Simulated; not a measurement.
# GeTe4SrLi2, PBE: a self-consistent calculation at fixed positions

Program: an electronic-structure code (development build), plane waves with its own PAW datasets. The cell is a known structure type with other elements put in, then strained and with its atoms displaced. It was generated, and needn't be a real material.

## Input

Lengths are in Å, energies in eV and positions fractional. Keys for the starting density, mixing and convergence are left out.

```yaml
crystal:
  lattice:
    - [-3.512497, 3.406145, 4.040777]
    - [3.652416, -3.788733, 4.481784]
    - [3.694784, 3.971021, -4.363689]
  atoms:
    - { symbol: Ge, position: [0.509138, 0.503106, 0.007605] }
    - { symbol: Te, position: [0.149949, 0.539108, 0.002563] }
    - { symbol: Te, position: [0.455323, 0.466108, 0.602422] }
    - { symbol: Te, position: [0.546499, 0.15607, 0.021662] }
    - { symbol: Te, position: [0.863752, 0.867359, 0.40359] }
    - { symbol: Sr, position: [0.001162, 0.986232, 0.992098] }
    - { symbol: Li, position: [0.756138, 0.249287, 0.504514] }
    - { symbol: Li, position: [0.251628, 0.751147, 0.499517] }
kpoints:
  mp_grid: { grid: [4, 3, 4], shift: [0.5, 0.0, 0.0] }
magnetization:
  spin_polarized: false
scf:
  occupations: { method: fermi_dirac }
  lower_state_search: "off"
hamiltonian:
  pseudopotentials: { kind: paw }
  xc: pbe
basis:
  ecutwfc: 420
```

## Result

- Free energy: -36174.2560 eV per cell, -4521.7820 eV per atom (its zero depends on the PAW datasets)
- Energy extrapolated to zero smearing: -36174.2553 eV per cell
- Valence electrons: 94
- k-points at the start of the run: 24
- Spin: not polarised

Electrons near each atom are the smooth valence density's integral over a sphere (radii in Å: Ge 1.40, Te 1.40, Sr 1.40, Li 1.40). The spheres may overlap, only waves up to 11 Å⁻¹ are summed, and the values aren't ionic charges.

| Atom | Electrons |
|---|---|
| Ge 1 | 13.31 |
| Te 2 | 14.31 |
| Te 3 | 14.21 |
| Te 4 | 14.24 |
| Te 5 | 14.26 |
| Sr 6 | 7.98 |
| Li 7 | 2.69 |
| Li 8 | 2.66 |

Long-wave Fourier components of the smooth valence density, as its integral over the cell times exp(-iG·r), in electrons:

| h k l | d, Å | Re | Im |
|---|---|---|---|
| 0 1 -1 | 5.822 | -13.4 | 0.08 |
| 0 1 0 | 5.653 | -14.4 | 0.09 |
| 1 0 -1 | 5.457 | -14.8 | -1.55 |
| 0 0 1 | 5.332 | 19.4 | -1.76 |
| 1 0 0 | 5.326 | -13.6 | 0.08 |
| 1 -1 0 | 5.063 | 20.2 | 0.24 |
| 1 1 -1 | 4.247 | -7.20 | 0.38 |
| 1 -1 1 | 3.674 | -15.6 | -0.33 |
| 1 -1 -1 | 3.668 | -13.3 | -2.98 |
| 0 2 -1 | 3.402 | 16.0 | -32.4 |
| 1 1 -2 | 3.387 | 16.7 | 33.4 |
| 1 1 0 | 3.260 | 19.9 | 33.4 |
| 0 1 -2 | 3.193 | 1.54 | -18.9 |
| 1 0 -2 | 3.127 | 0.27 | -21.7 |

This state isn't known to be the ground state.
